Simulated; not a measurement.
# Cd13Fe, a composed functional: a self-consistent calculation at fixed positions

Program: an electronic-structure code (development build), plane waves with its own PAW datasets. The cell is a slab in vacuum. It was generated, and needn't be a real material.

## Input

Lengths are in Å, energies in eV and positions fractional. Keys for the starting density, mixing and convergence are left out.

```yaml
crystal:
  lattice:
    - [7.710117, 0.0, 0.0]
    - [2.774947, -7.163741, 0.0]
    - [0.0, 0.0, 22.63330348]
  atoms:
    - { symbol: Cd, position: [0.973858, 0.978947, 0.4606345] }
    - { symbol: Fe, position: [0.925523, 0.936817, 0.59474502] }
    - { symbol: Cd, position: [0.589991, 0.593807, 0.44583799] }
    - { symbol: Cd, position: [0.349678, 0.347041, 0.48325124] }
    - { symbol: Cd, position: [0.16695, 0.168674, 0.55887917] }
    - { symbol: Cd, position: [0.69211, 0.710439, 0.62444722] }
    - { symbol: Cd, position: [0.731252, 0.308717, 0.54416115] }
    - { symbol: Cd, position: [0.631871, 0.202375, 0.37555278] }
    - { symbol: Cd, position: [0.218149, 0.636862, 0.38111268] }
    - { symbol: Cd, position: [0.312356, 0.728239, 0.5479246] }
    - { symbol: Cd, position: [0.984055, 0.354119, 0.41018224] }
    - { symbol: Cd, position: [0.603467, 0.957576, 0.51275692] }
    - { symbol: Cd, position: [0.96569, 0.591577, 0.51490333] }
    - { symbol: Cd, position: [0.346516, 0.979129, 0.41195744] }
kpoints:
  mp_grid: { grid: [3, 3, 1], shift: [0.5, 0.0, 0.0] }
magnetization:
  spin_polarized: false
scf:
  occupations: { method: fermi_dirac }
  lower_state_search: "off"
hamiltonian:
  pseudopotentials: { kind: paw }
  xc:
    exchange: { pbe: { weight: 1.0, kappa: 0.594, mu: 0.1414 } }
    correlation: lyp
efield:
  axis: 3
  dipole_correction: true
  amplitude: -0.112
basis:
  ecutwfc: 420
```

## Result

- Free energy: -110842.2595 eV per cell, -7917.3043 eV per atom (its zero depends on the PAW datasets)
- Energy extrapolated to zero smearing: -110842.0238 eV per cell
- Valence electrons: 276
- k-points at the start of the run: 5
- Spin: not polarised

Electrons near each atom are the smooth valence density's integral over a sphere (radii in Å: Cd 1.40, Fe 1.40). The spheres may overlap, only waves up to 11 Å⁻¹ are summed, and the values aren't ionic charges.

| Atom | Electrons |
|---|---|
| Cd 1 | 18.68 |
| Fe 2 | 15.03 |
| Cd 3 | 18.69 |
| Cd 4 | 18.73 |
| Cd 5 | 18.65 |
| Cd 6 | 18.60 |
| Cd 7 | 18.65 |
| Cd 8 | 18.60 |
| Cd 9 | 18.61 |
| Cd 10 | 18.63 |
| Cd 11 | 18.64 |
| Cd 12 | 18.69 |
| Cd 13 | 18.68 |
| Cd 14 | 18.66 |

Long-wave Fourier components of the smooth valence density, as its integral over the cell times exp(-iG·r), in electrons:

| h k l | d, Å | Re | Im |
|---|---|---|---|
| 0 0 1 | 22.633 | -243 | -17.2 |
| 0 0 2 | 11.317 | 160 | 24.1 |
| 0 0 3 | 7.544 | -64.6 | -16.4 |
| 1 0 0 | 7.190 | 0.97 | 4.56 |
| 0 1 0 | 7.164 | 4.31 | 5.25 |
| 1 0 1 | 6.852 | -20.5 | 6.09 |
| 1 0 -1 | 6.852 | 16.3 | -9.58 |
| 0 1 1 | 6.830 | -23.0 | 4.99 |
| 0 1 -1 | 6.830 | 14.9 | -10.3 |
| 1 1 0 | 6.349 | 7.87 | -6.37 |
| 1 1 1 | 6.113 | 3.55 | -5.10 |
| 1 1 -1 | 6.113 | -15.5 | 18.5 |
| 1 0 2 | 6.069 | 30.1 | -16.8 |
| 1 0 -2 | 6.069 | -22.4 | 8.44 |

This state isn't known to be the ground state.
